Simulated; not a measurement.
# ZrZn3, LDA: a self-consistent calculation at fixed positions

Program: an electronic-structure code (development build), plane waves with its own PAW datasets. The cell is a known structure type with other elements put in, at an estimated volume, with no exact symmetry. It was generated, and needn't be a real material.

## Input

Lengths are in Å, energies in eV and positions fractional. Keys for the starting density, mixing and convergence are left out.

```yaml
crystal:
  lattice:
    - [-0.05680079, 3.21636302, 3.19142287]
    - [3.19296972, 0.00968545, 3.12493664]
    - [3.22743095, 3.18433701, -0.02477478]
  atoms:
    - { symbol: Zr, position: [0.938457, 0.9617, 0.012186] }
    - { symbol: Zn, position: [0.484658, 0.531304, 0.441662] }
    - { symbol: Zn, position: [0.267138, 0.199205, 0.232902] }
    - { symbol: Zn, position: [0.752423, 0.724423, 0.729207] }
kpoints:
  mp_grid: { grid: [5, 5, 5], shift: [0.0, 0.0, 0.0] }
magnetization:
  spin_polarized: false
scf:
  occupations: { method: fermi_dirac, width: 0.1001 }
  lower_state_search: "off"
hamiltonian:
  pseudopotentials: { kind: paw }
  xc: lda
basis:
  ecutwfc: 420
```

## Result

- Free energy: -13816.4115 eV per cell, -3454.1029 eV per atom (its zero depends on the PAW datasets)
- Energy extrapolated to zero smearing: -13816.3835 eV per cell
- Valence electrons: 48
- k-points at the start of the run: 63
- Spin: not polarised

Electrons near each atom are the smooth valence density's integral over a sphere (radii in Å: Zr 1.40, Zn 1.40). The spheres may overlap, only waves up to 11 Å⁻¹ are summed, and the values aren't ionic charges.

| Atom | Electrons |
|---|---|
| Zr 1 | 10.14 |
| Zn 2 | 11.33 |
| Zn 3 | 11.52 |
| Zn 4 | 11.50 |

Long-wave Fourier components of the smooth valence density, as its integral over the cell times exp(-iG·r), in electrons:

| h k l | d, Å | Re | Im |
|---|---|---|---|
| 1 0 0 | 3.756 | -3.40 | 2.00 |
| 0 0 1 | 3.706 | -1.66 | -3.99 |
| 1 1 1 | 3.669 | -3.22 | 1.26 |
| 0 1 0 | 3.653 | -0.68 | 3.92 |
| 0 1 1 | 3.238 | -1.43 | -3.66 |
| 1 0 1 | 3.195 | -3.59 | 4.86 |
| 1 1 0 | 3.169 | -3.45 | -0.23 |
| 1 0 -1 | 2.298 | 24.3 | -2.67 |
| 1 -1 0 | 2.282 | 24.0 | -1.53 |
| 1 1 2 | 2.267 | 22.0 | 11.6 |
| 2 1 1 | 2.265 | 22.5 | 8.88 |
| 0 1 -1 | 2.236 | 23.2 | -0.85 |
| 1 2 1 | 2.233 | 21.4 | 10.2 |
| 1 -1 -1 | 1.968 | -1.93 | 0.52 |

This state isn't known to be the ground state.
